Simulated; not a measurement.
# NAlO2H2, PBE: a self-consistent calculation at fixed positions

Program: an electronic-structure code (development build), plane waves with its own PAW datasets. The system is an isolated atom, molecule or cluster in a periodic box.

## Input

Lengths are in Å, energies in eV and positions fractional. Keys for the starting density, mixing and convergence are left out.

```yaml
crystal:
  lattice:
    - [10.245077, 0.0, 0.0]
    - [0.0, 12.320661, 0.0]
    - [0.0, 0.0, 9.554534]
  atoms:
    - { symbol: "N", position: [0.383933331, 0.626232044, 0.483523722] }
    - { symbol: Al, position: [0.42607332, 0.497862035, 0.533383018] }
    - { symbol: O, position: [0.470336659, 0.363599173, 0.588318331] }
    - { symbol: O, position: [0.589453022, 0.358654927, 0.581196417] }
    - { symbol: H, position: [0.444266058, 0.6807455, 0.411681669] }
    - { symbol: H, position: [0.616066669, 0.3192545, 0.495006449] }
kpoints:
  mp_grid: { grid: [1, 1, 1], shift: [0.0, 0.0, 0.0] }
magnetization:
  spin_polarized: false
scf:
  occupations: { method: fermi_dirac }
  lower_state_search: "off"
hamiltonian:
  pseudopotentials: { kind: paw }
  xc: pbe
total_charge: 1
basis:
  ecutwfc: 420
```

## Result

- Free energy: -2074.8089 eV per cell, -345.8015 eV per atom (its zero depends on the PAW datasets)
- Energy extrapolated to zero smearing: -2074.7008 eV per cell
- Valence electrons: 21
- k-points at the start of the run: 1
- Spin: not polarised

Electrons near each atom are the smooth valence density's integral over a sphere (radii in Å: N 1.02, Al 1.40, O 0.95, H 0.66). The spheres may overlap, only waves up to 11 Å⁻¹ are summed, and the values aren't ionic charges.

| Atom | Electrons |
|---|---|
| N 1 | 4.77 |
| Al 2 | 2.78 |
| O 3 | 6.13 |
| O 4 | 6.22 |
| H 5 | 0.72 |
| H 6 | 0.97 |

Long-wave Fourier components of the smooth valence density, as its integral over the cell times exp(-iG·r), in electrons:

| h k l | d, Å | Re | Im |
|---|---|---|---|
| 0 1 0 | 12.321 | -13.8 | -5.35 |
| 1 0 0 | 10.245 | -17.4 | -1.97 |
| 0 0 1 | 9.555 | -18.2 | 5.39 |
| 1 1 0 | 7.877 | 16.0 | 6.98 |
| 1 -1 0 | 7.877 | 6.85 | -3.59 |
| 0 1 1 | 7.550 | 17.2 | 0.57 |
| 0 1 -1 | 7.550 | 6.81 | 7.58 |
| 1 0 1 | 6.987 | 13.7 | -2.90 |
| 1 0 -1 | 6.987 | 16.3 | 6.83 |
| 0 2 0 | 6.160 | -1.43 | 6.12 |
| 1 1 1 | 6.078 | -17.8 | -2.25 |
| 1 1 -1 | 6.078 | -10.3 | -9.34 |
| 1 -1 1 | 6.078 | -0.40 | 5.26 |
| 1 -1 -1 | 6.078 | -11.0 | -0.32 |

This state isn't known to be the ground state.
